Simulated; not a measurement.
# Ir2W2O8, PBE: a self-consistent calculation at fixed positions

Program: an electronic-structure code (development build), plane waves with its own PAW datasets. The cell is a known structure type with other elements put in, then strained and with its atoms displaced. It was generated, and needn't be a real material.

## Input

Lengths are in Å, energies in eV and positions fractional. Keys for the starting density, mixing and convergence are left out.

```yaml
crystal:
  lattice:
    - [4.679657, 0.038326, 0.029616]
    - [0.04621, 5.745714, 0.035129]
    - [0.031007, 0.030503, 4.919268]
  atoms:
    - { symbol: Ir, position: [0.52183, 0.657911, 0.246075] }
    - { symbol: Ir, position: [0.532219, 0.353165, 0.749867] }
    - { symbol: W, position: [0.028002, 0.162256, 0.249897] }
    - { symbol: W, position: [0.962224, 0.794998, 0.745839] }
    - { symbol: O, position: [0.252771, 0.104328, 0.588471] }
    - { symbol: O, position: [0.81511, 0.074661, 0.905527] }
    - { symbol: O, position: [0.81284, 0.857133, 0.395801] }
    - { symbol: O, position: [0.201796, 0.926069, 0.042561] }
    - { symbol: O, position: [0.28156, 0.389308, 0.129519] }
    - { symbol: O, position: [0.711001, 0.344961, 0.375528] }
    - { symbol: O, position: [0.749321, 0.581645, 0.897709] }
    - { symbol: O, position: [0.277095, 0.649839, 0.597922] }
kpoints:
  mp_grid: { grid: [4, 3, 4], shift: [0.0, 0.5, 0.0] }
magnetization:
  spin_polarized: false
scf:
  occupations: { method: fermi_dirac }
  lower_state_search: "off"
hamiltonian:
  pseudopotentials: { kind: paw }
  xc: pbe
basis:
  ecutwfc: 420
```

## Result

- Free energy: -49172.1937 eV per cell, -4097.6828 eV per atom (its zero depends on the PAW datasets)
- Energy extrapolated to zero smearing: -49172.1195 eV per cell
- Valence electrons: 110
- k-points at the start of the run: 26
- Spin: not polarised

Electrons near each atom are the smooth valence density's integral over a sphere (radii in Å: Ir 1.40, W 1.40, O 0.95). The spheres may overlap, only waves up to 11 Å⁻¹ are summed, and the values aren't ionic charges.

| Atom | Electrons |
|---|---|
| Ir 1 | 16.27 |
| Ir 2 | 16.33 |
| W 3 | 13.28 |
| W 4 | 13.81 |
| O 5 | 5.67 |
| O 6 | 5.79 |
| O 7 | 5.85 |
| O 8 | 5.80 |
| O 9 | 5.78 |
| O 10 | 5.79 |
| O 11 | 6.04 |
| O 12 | 5.80 |

Long-wave Fourier components of the smooth valence density, as its integral over the cell times exp(-iG·r), in electrons:

| h k l | d, Å | Re | Im |
|---|---|---|---|
| 0 1 0 | 5.745 | -5.06 | 1.73 |
| 0 0 1 | 4.919 | 0.61 | -0.21 |
| 1 0 0 | 4.679 | -3.83 | 4.39 |
| 0 1 1 | 3.759 | 0.44 | -1.62 |
| 0 1 -1 | 3.714 | 0.13 | 0.05 |
| 1 1 0 | 3.657 | 23.2 | -1.69 |
| 1 -1 0 | 3.600 | 28.3 | -6.58 |
| 1 0 1 | 3.411 | -0.88 | 1.49 |
| 1 0 -1 | 3.369 | 4.61 | 0.36 |
| 1 1 1 | 2.960 | -23.6 | -0.71 |
| 1 1 -1 | 2.910 | 24.3 | -3.61 |
| 1 -1 1 | 2.908 | 28.4 | -4.85 |
| 1 -1 -1 | 2.902 | -23.9 | 5.77 |
| 0 2 0 | 2.872 | -9.88 | -1.51 |

This state isn't known to be the ground state.
